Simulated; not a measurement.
# Fe2, PBE with spin-orbit coupling: a self-consistent calculation at fixed positions

Program: an electronic-structure code (development build), plane waves with its own PAW datasets. The cell is a known structure type with other elements put in, at an estimated volume. It was generated, and needn't be a real material.

## Input

Lengths are in Å, energies in eV and positions fractional. Keys for the starting density, mixing and convergence are left out.

```yaml
crystal:
  lattice:
    - [2.91492589, 0.06809846, 0.02192044]
    - [0.0120962, 2.87611686, 0.01503651]
    - [0.00466893, 0.002482, 2.65350244]
  atoms:
    - { symbol: Fe, position: [0.038431004, 0.989712321, 0.999351496], spin: 3.04, spin_axis: [0.0, 0.0, 1.0] }
    - { symbol: Fe, position: [0.460152824, 0.5160195, 0.468591585], spin: 3.04, spin_axis: [0.87238, 0.0, 0.48883] }
kpoints:
  mp_grid: { grid: [6, 6, 7], shift: [0.5, 0.5, 0.0] }
magnetization:
  noncollinear: true
  spin_orbit: true
scf:
  occupations: { method: fermi_dirac }
hamiltonian:
  pseudopotentials: { kind: paw_fr }
  xc: pbe
basis:
  ecutwfc: 420
```

## Result

The moments were held by a constraint that the input above leaves out: spin_locking {"lock_directions": true}.

- Free energy: -8960.9391 eV per cell, -4480.4695 eV per atom (its zero depends on the PAW datasets)
- Energy extrapolated to zero smearing: -8960.8987 eV per cell
- Valence electrons: 32
- k-points at the start of the run: 252
- Spin: spinor wavefunctions
- Total spin moment of the cell: about (1.7, 0.0, 2.9) μB

Electrons near each atom are the smooth valence density's integral over a sphere (radii in Å: Fe 1.40). The spheres may overlap, only waves up to 11 Å⁻¹ are summed, and the values aren't ionic charges. The spin moments are the program's own, under a smooth weight round each atom that overlaps its neighbours', so an atom can show some of a neighbour's spin and they needn't add up to the total.

| Atom | Electrons | Spin moment (x, y, z), μB |
|---|---|---|
| Fe 1 | 16.20 | 0.05, 0.00, 1.90 |
| Fe 2 | 16.20 | 1.64, 0.00, 0.97 |

Long-wave Fourier components of the smooth valence density, as its integral over the cell times exp(-iG·r), in electrons:

| h k l | d, Å | Re | Im |
|---|---|---|---|
| 1 0 0 | 2.915 | 0.02 | -5.52 |
| 0 1 0 | 2.875 | 0.03 | 1.86 |
| 0 0 1 | 2.653 | 0.21 | -2.05 |
| 1 1 0 | 2.076 | 17.1 | -0.23 |
| 1 -1 0 | 2.019 | 15.9 | 0.36 |
| 1 0 1 | 1.971 | 15.4 | 1.62 |
| 0 1 1 | 1.956 | 16.3 | 1.35 |
| 1 0 -1 | 1.953 | 16.0 | -1.55 |
| 0 1 -1 | 1.944 | 15.8 | -1.89 |
| 1 1 1 | 1.643 | 0.30 | -3.43 |
| 1 1 -1 | 1.626 | -0.10 | -0.87 |
| 1 -1 1 | 1.609 | 0.66 | -5.32 |
| 1 -1 -1 | 1.605 | -0.23 | -2.97 |
| 2 0 0 | 1.457 | 9.96 | 0.09 |
